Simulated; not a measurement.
# Zn2CaRe2, PBEsol: a self-consistent calculation at fixed positions

Program: an electronic-structure code (development build), plane waves with its own PAW datasets. The cell is a known structure type with other elements put in, at an estimated volume. It was generated, and needn't be a real material.

## Input

Lengths are in Å, energies in eV and positions fractional. Keys for the starting density, mixing and convergence are left out.

```yaml
crystal:
  lattice:
    - [3.991065, 0.0, 0.0]
    - [-1.995533, 3.456365, 0.0]
    - [0.0, 0.0, 6.707794]
  atoms:
    - { symbol: Zn, position: [0.3333, 0.6667, 0.6307] }
    - { symbol: Zn, position: [0.6667, 0.3333, 0.3693] }
    - { symbol: Ca, position: [0.0, 0.0, 0.0] }
    - { symbol: Re, position: [0.3333, 0.6667, 0.2571] }
    - { symbol: Re, position: [0.6667, 0.3333, 0.7429] }
kpoints:
  mp_grid: { grid: [5, 5, 3], shift: [0.0, 0.0, 0.0] }
magnetization:
  spin_polarized: false
scf:
  occupations: { method: fermi_dirac }
  lower_state_search: "off"
hamiltonian:
  pseudopotentials: { kind: paw }
  xc: pbesol
basis:
  ecutwfc: 420
```

## Result

- Free energy: -29821.8315 eV per cell, -5964.3663 eV per atom (its zero depends on the PAW datasets)
- Energy extrapolated to zero smearing: -29821.6855 eV per cell
- Valence electrons: 64
- k-points at the start of the run: 24
- Spin: not polarised

Electrons near each atom are the smooth valence density's integral over a sphere (radii in Å: Zn 1.40, Ca 1.40, Re 1.40). The spheres may overlap, only waves up to 11 Å⁻¹ are summed, and the values aren't ionic charges.

| Atom | Electrons |
|---|---|
| Zn 1 | 11.85 |
| Zn 2 | 11.85 |
| Ca 3 | 8.79 |
| Re 4 | 13.65 |
| Re 5 | 13.65 |

Long-wave Fourier components of the smooth valence density, as its integral over the cell times exp(-iG·r), in electrons:

| h k l | d, Å | Re | Im |
|---|---|---|---|
| 0 0 1 | 6.708 | -7.56 | 0.00 |
| 0 1 0 | 3.456 | -12.1 | 0.00 |
| 1 0 0 | 3.456 | -12.1 | 0.00 |
| 1 -1 0 | 3.456 | -12.1 | 0.00 |
| 0 0 2 | 3.354 | -13.4 | 0.00 |
| 0 1 1 | 3.072 | 15.6 | 0.00 |
| 0 1 -1 | 3.072 | 8.18 | 0.00 |
| 1 0 1 | 3.072 | 8.18 | 0.00 |
| 1 0 -1 | 3.072 | 15.6 | 0.00 |
| 1 -1 1 | 3.072 | 15.6 | 0.00 |
| 1 -1 -1 | 3.072 | 8.18 | 0.00 |
| 0 1 2 | 2.407 | 22.9 | 0.00 |
| 0 1 -2 | 2.407 | -0.30 | 0.00 |
| 1 0 2 | 2.407 | -0.30 | 0.00 |

This state isn't known to be the ground state.
